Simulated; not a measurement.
# Li4S4Rb4, a composed functional: a self-consistent calculation at fixed positions

Program: an electronic-structure code (development build), plane waves with its own PAW datasets. The cell is a slab in vacuum. It was generated, and needn't be a real material.

## Input

Lengths are in Å, energies in eV and positions fractional. Keys for the starting density, mixing and convergence are left out.

```yaml
crystal:
  lattice:
    - [7.329875, 0.0, 0.0]
    - [0.079406, 4.331531, 0.0]
    - [0.0, 0.0, 23.99440548]
  atoms:
    - { symbol: Li, position: [0.961696, 0.037642, 0.36171258] }
    - { symbol: Li, position: [0.024749, 0.980571, 0.54793731] }
    - { symbol: Li, position: [0.013413, 0.52365, 0.44541751] }
    - { symbol: Li, position: [0.066536, 0.517553, 0.63397712] }
    - { symbol: S, position: [0.842937, 0.551257, 0.35424924] }
    - { symbol: S, position: [0.881824, 0.446509, 0.57023869] }
    - { symbol: S, position: [0.219164, 0.982508, 0.46462916] }
    - { symbol: S, position: [0.233988, 0.970782, 0.64575076] }
    - { symbol: Rb, position: [0.340197, 0.533121, 0.3694925] }
    - { symbol: Rb, position: [0.393444, 0.426142, 0.5443896] }
    - { symbol: Rb, position: [0.680466, 0.993494, 0.44897436] }
    - { symbol: Rb, position: [0.721483, 0.958779, 0.64228888] }
kpoints:
  mp_grid: { grid: [3, 4, 1], shift: [0.5, 0.0, 0.0] }
magnetization:
  spin_polarized: false
scf:
  occupations: { method: fermi_dirac }
  lower_state_search: "off"
hamiltonian:
  pseudopotentials: { kind: paw }
  xc: { exchange: { b88: 0.7, pbe: 0.3 }, correlation: pbe }
efield:
  axis: 3
  dipole_correction: true
  amplitude: -0.22
basis:
  ecutwfc: 420
```

## Result

- Free energy: -17553.8232 eV per cell, -1462.8186 eV per atom (its zero depends on the PAW datasets)
- Energy extrapolated to zero smearing: -17553.8118 eV per cell
- Valence electrons: 72
- k-points at the start of the run: 7
- Spin: not polarised

Electrons near each atom are the smooth valence density's integral over a sphere (radii in Å: Li 1.40, S 1.32, Rb 1.40). The spheres may overlap, only waves up to 11 Å⁻¹ are summed, and the values aren't ionic charges.

| Atom | Electrons |
|---|---|
| Li 1 | 2.79 |
| Li 2 | 2.85 |
| Li 3 | 2.63 |
| Li 4 | 3.13 |
| S 5 | 5.29 |
| S 6 | 5.39 |
| S 7 | 5.31 |
| S 8 | 5.21 |
| Rb 9 | 7.48 |
| Rb 10 | 7.50 |
| Rb 11 | 7.48 |
| Rb 12 | 7.50 |

Long-wave Fourier components of the smooth valence density, as its integral over the cell times exp(-iG·r), in electrons:

| h k l | d, Å | Re | Im |
|---|---|---|---|
| 0 0 1 | 23.994 | -56.4 | 1.29 |
| 0 0 2 | 11.997 | 21.2 | -1.27 |
| 0 0 3 | 7.998 | 9.37 | -0.01 |
| 1 0 0 | 7.329 | 4.33 | -0.55 |
| 1 0 1 | 7.009 | -2.78 | 1.58 |
| 1 0 -1 | 7.009 | -2.63 | 0.66 |
| 1 0 2 | 6.254 | -0.40 | -3.65 |
| 1 0 -2 | 6.254 | -1.33 | -0.99 |
| 0 0 4 | 5.999 | -18.5 | 1.23 |
| 1 0 3 | 5.403 | 3.28 | 5.29 |
| 1 0 -3 | 5.403 | 4.15 | 0.97 |
| 0 0 5 | 4.799 | 8.59 | -1.33 |
| 1 0 4 | 4.642 | -5.16 | -4.95 |
| 1 0 -4 | 4.642 | -3.08 | -1.06 |

This state isn't known to be the ground state.
